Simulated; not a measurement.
# Ce3Pd3Pb3, a composed functional: a self-consistent calculation at fixed positions

Program: an electronic-structure code (development build), plane waves with its own PAW datasets. The cell is a known structure type with other elements put in, at an estimated volume. It was generated, and needn't be a real material.

## Input

Lengths are in Å, energies in eV and positions fractional. Keys for the starting density, mixing and convergence are left out.

```yaml
crystal:
  lattice:
    - [3.857415, 6.681235, 0.0]
    - [-3.857415, 6.681235, 0.0]
    - [0.0, 0.0, 4.265305]
  atoms:
    - { symbol: Ce, position: [0.585, 0.415, 0.5] }
    - { symbol: Ce, position: [0.415, 0.0, 0.5] }
    - { symbol: Ce, position: [0.0, 0.585, 0.5] }
    - { symbol: Pd, position: [0.0, 0.0, 0.5] }
    - { symbol: Pd, position: [0.3333, 0.3334, 0.0] }
    - { symbol: Pd, position: [0.6667, 0.6666, 0.0] }
    - { symbol: Pb, position: [0.245, 0.755, 0.0] }
    - { symbol: Pb, position: [0.755, 0.0, 0.0] }
    - { symbol: Pb, position: [0.0, 0.245, 0.0] }
kpoints:
  mp_grid: { grid: [3, 3, 4], shift: [0.0, 0.0, 0.5] }
magnetization:
  spin_polarized: false
scf:
  occupations: { method: cold, width: 0.0113 }
hamiltonian:
  pseudopotentials: { kind: paw }
  xc: { exchange: r2scan, correlation: pbesol }
basis:
  ecutwfc: 500
```

## Result

- Free energy: -76593.7905 eV per cell, -8510.4212 eV per atom (its zero depends on the PAW datasets)
- Energy extrapolated to zero smearing: -76593.7905 eV per cell
- Valence electrons: 132
- k-points at the start of the run: 18 (the crystal's symmetry wasn't imposed)
- Spin: not polarised

Electrons near each atom are the smooth valence density's integral over a sphere (radii in Å: Ce 1.40, Pd 1.40, Pb 1.40). The spheres may overlap, only waves up to 11 Å⁻¹ are summed, and the values aren't ionic charges.

| Atom | Electrons |
|---|---|
| Ce 1 | 9.26 |
| Ce 2 | 9.26 |
| Ce 3 | 9.26 |
| Pd 4 | 17.41 |
| Pd 5 | 17.33 |
| Pd 6 | 17.33 |
| Pb 7 | 12.19 |
| Pb 8 | 12.19 |
| Pb 9 | 12.19 |

Long-wave Fourier components of the smooth valence density, as its integral over the cell times exp(-iG·r), in electrons:

| h k l | d, Å | Re | Im |
|---|---|---|---|
| 0 1 0 | 6.681 | 5.94 | 0.00 |
| 1 0 0 | 6.681 | 5.96 | 0.00 |
| 1 1 0 | 6.681 | 5.96 | 0.00 |
| 0 0 1 | 4.265 | 23.2 | 0.00 |
| 1 -1 0 | 3.857 | 24.6 | 6.02 |
| 1 2 0 | 3.857 | 24.6 | 6.02 |
| 2 1 0 | 3.857 | 24.6 | -6.02 |
| 0 1 1 | 3.595 | -12.9 | 0.00 |
| 0 1 -1 | 3.595 | -12.9 | 0.00 |
| 1 0 1 | 3.595 | -12.9 | 0.00 |
| 1 0 -1 | 3.595 | -12.9 | 0.00 |
| 1 1 1 | 3.595 | -12.9 | 0.00 |
| 1 1 -1 | 3.595 | -12.9 | 0.00 |
| 0 2 0 | 3.341 | 2.07 | 0.00 |

This state isn't known to be the ground state.
